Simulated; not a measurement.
# Y2Sb2Ni2, r2SCAN: a self-consistent calculation at fixed positions

Program: an electronic-structure code (development build), plane waves with its own PAW datasets. The cell is a slab in vacuum. It was generated, and needn't be a real material.

## Input

Lengths are in Å, energies in eV and positions fractional. Keys for the starting density, mixing and convergence are left out.

```yaml
crystal:
  lattice:
    - [6.438802, 0.0, 0.0]
    - [0.125554, 4.557663, 0.0]
    - [0.0, 0.0, 12.47303]
  atoms:
    - { symbol: "Y", position: [0.773621, 0.748166, 0.077349] }
    - { symbol: "Y", position: [0.240233, 0.272018, 0.275166] }
    - { symbol: Sb, position: [0.269745, 0.756285, 0.092176] }
    - { symbol: Sb, position: [0.745621, 0.263931, 0.256459] }
    - { symbol: Ni, position: [0.499165, 0.260515, 0.095528], spin: 2.0 }
    - { symbol: Ni, position: [0.979294, 0.777587, 0.278992], spin: -2.0 }
kpoints:
  mp_grid: { grid: [3, 4, 1], shift: [0.5, 0.0, 0.0] }
magnetization:
  spin_polarized: true
scf:
  occupations: { method: fermi_dirac }
hamiltonian:
  pseudopotentials: { kind: paw }
  xc: r2scan
basis:
  ecutwfc: 500
```

## Result

- Free energy: -32409.0306 eV per cell, -5401.5051 eV per atom (its zero depends on the PAW datasets)
- Energy extrapolated to zero smearing: -32408.9779 eV per cell
- Valence electrons: 88
- k-points at the start of the run: 7
- Spin: collinear
- Total spin moment of the cell: about 0.1 μB

Electrons near each atom are the smooth valence density's integral over a sphere (radii in Å: Y 1.40, Sb 1.40, Ni 1.38). The spheres may overlap, only waves up to 11 Å⁻¹ are summed, and the values aren't ionic charges. The spin moments are the program's own, from other spheres that don't overlap.

| Atom | Electrons | Spin moment, μB |
|---|---|---|
| Y 1 | 8.76 | 0.06 |
| Y 2 | 8.78 | 0.10 |
| Sb 3 | 13.15 | -0.02 |
| Sb 4 | 13.21 | 0.00 |
| Ni 5 | 17.58 | -0.18 |
| Ni 6 | 17.44 | -0.37 |

Long-wave Fourier components of the smooth valence density, as its integral over the cell times exp(-iG·r), in electrons:

| h k l | d, Å | Re | Im |
|---|---|---|---|
| 0 0 1 | 12.473 | 30.5 | -64.9 |
| 1 0 0 | 6.436 | -0.29 | 2.06 |
| 0 0 2 | 6.237 | -21.0 | -25.4 |
| 1 0 1 | 5.720 | -13.4 | -9.85 |
| 1 0 -1 | 5.720 | -20.6 | 3.63 |
| 0 1 0 | 4.558 | 0.02 | -0.08 |
| 1 0 2 | 4.479 | -24.3 | 13.9 |
| 1 0 -2 | 4.479 | -16.6 | -27.7 |
| 0 1 1 | 4.281 | -3.18 | 1.31 |
| 0 1 -1 | 4.281 | 1.49 | 1.91 |
| 0 0 3 | 4.158 | 7.79 | -2.46 |
| 1 1 0 | 3.769 | 9.79 | 28.9 |
| 0 1 2 | 3.680 | -2.36 | 6.14 |
| 0 1 -2 | 3.680 | 0.62 | 3.77 |

This state isn't known to be the ground state.
